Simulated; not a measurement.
# F5BaPb, PBE: a self-consistent calculation at fixed positions

Program: an electronic-structure code (development build), plane waves with its own PAW datasets. The cell is a crystal's, with a point defect. It was generated, and needn't be a real material.

## Input

Lengths are in Å, energies in eV and positions fractional. Keys for the starting density, mixing and convergence are left out.

```yaml
crystal:
  lattice:
    - [5.014537, 0.058092, -0.018839]
    - [-0.538668, 4.890968, 0.042805]
    - [-0.622667, -0.627811, 4.905161]
  atoms:
    - { symbol: F, position: [0.270137, 0.281761, 0.860461] }
    - { symbol: F, position: [0.278822, 0.869781, 0.260998] }
    - { symbol: F, position: [0.719356, 0.742339, 0.139319] }
    - { symbol: F, position: [0.722571, 0.142916, 0.711686] }
    - { symbol: F, position: [0.137383, 0.723627, 0.721635] }
    - { symbol: Ba, position: [0.492415, 0.495275, 0.498552] }
    - { symbol: Pb, position: [0.996894, 0.00589, 0.994483] }
kpoints:
  mp_grid: { grid: [4, 4, 4], shift: [0.0, 0.0, 0.5] }
magnetization:
  spin_polarized: false
scf:
  occupations: { method: fermi_dirac }
  lower_state_search: "off"
hamiltonian:
  pseudopotentials: { kind: paw }
  xc: pbe
basis:
  ecutwfc: 420
```

## Result

- Free energy: -21901.0281 eV per cell, -3128.7183 eV per atom (its zero depends on the PAW datasets)
- Energy extrapolated to zero smearing: -21900.9696 eV per cell
- Valence electrons: 59
- k-points at the start of the run: 32
- Spin: not polarised

Electrons near each atom are the smooth valence density's integral over a sphere (radii in Å: F 0.96, Ba 1.40, Pb 1.40). The spheres may overlap, only waves up to 11 Å⁻¹ are summed, and the values aren't ionic charges.

| Atom | Electrons |
|---|---|
| F 1 | 6.73 |
| F 2 | 6.73 |
| F 3 | 6.71 |
| F 4 | 6.73 |
| F 5 | 6.73 |
| Ba 6 | 7.38 |
| Pb 7 | 12.38 |

Long-wave Fourier components of the smooth valence density, as its integral over the cell times exp(-iG·r), in electrons:

| h k l | d, Å | Re | Im |
|---|---|---|---|
| 1 0 0 | 4.941 | 4.06 | -5.15 |
| 0 0 1 | 4.908 | 9.38 | 6.53 |
| 0 1 0 | 4.863 | 10.0 | 5.62 |
| 1 0 -1 | 3.758 | 10.2 | -4.42 |
| 1 -1 0 | 3.680 | 9.94 | -1.57 |
| 0 1 -1 | 3.677 | -0.84 | 1.44 |
| 1 1 0 | 3.285 | 12.0 | 4.73 |
| 0 1 1 | 3.268 | 21.9 | -2.18 |
| 1 0 1 | 3.259 | 12.4 | 4.46 |
| 1 1 -1 | 2.979 | 10.4 | -5.59 |
| 1 -1 -1 | 2.968 | 15.6 | 5.85 |
| 1 -1 1 | 2.921 | 10.7 | -3.20 |
| 1 1 1 | 2.534 | -17.3 | 2.27 |
| 2 0 0 | 2.470 | -10.8 | -4.84 |

This state isn't known to be the ground state.
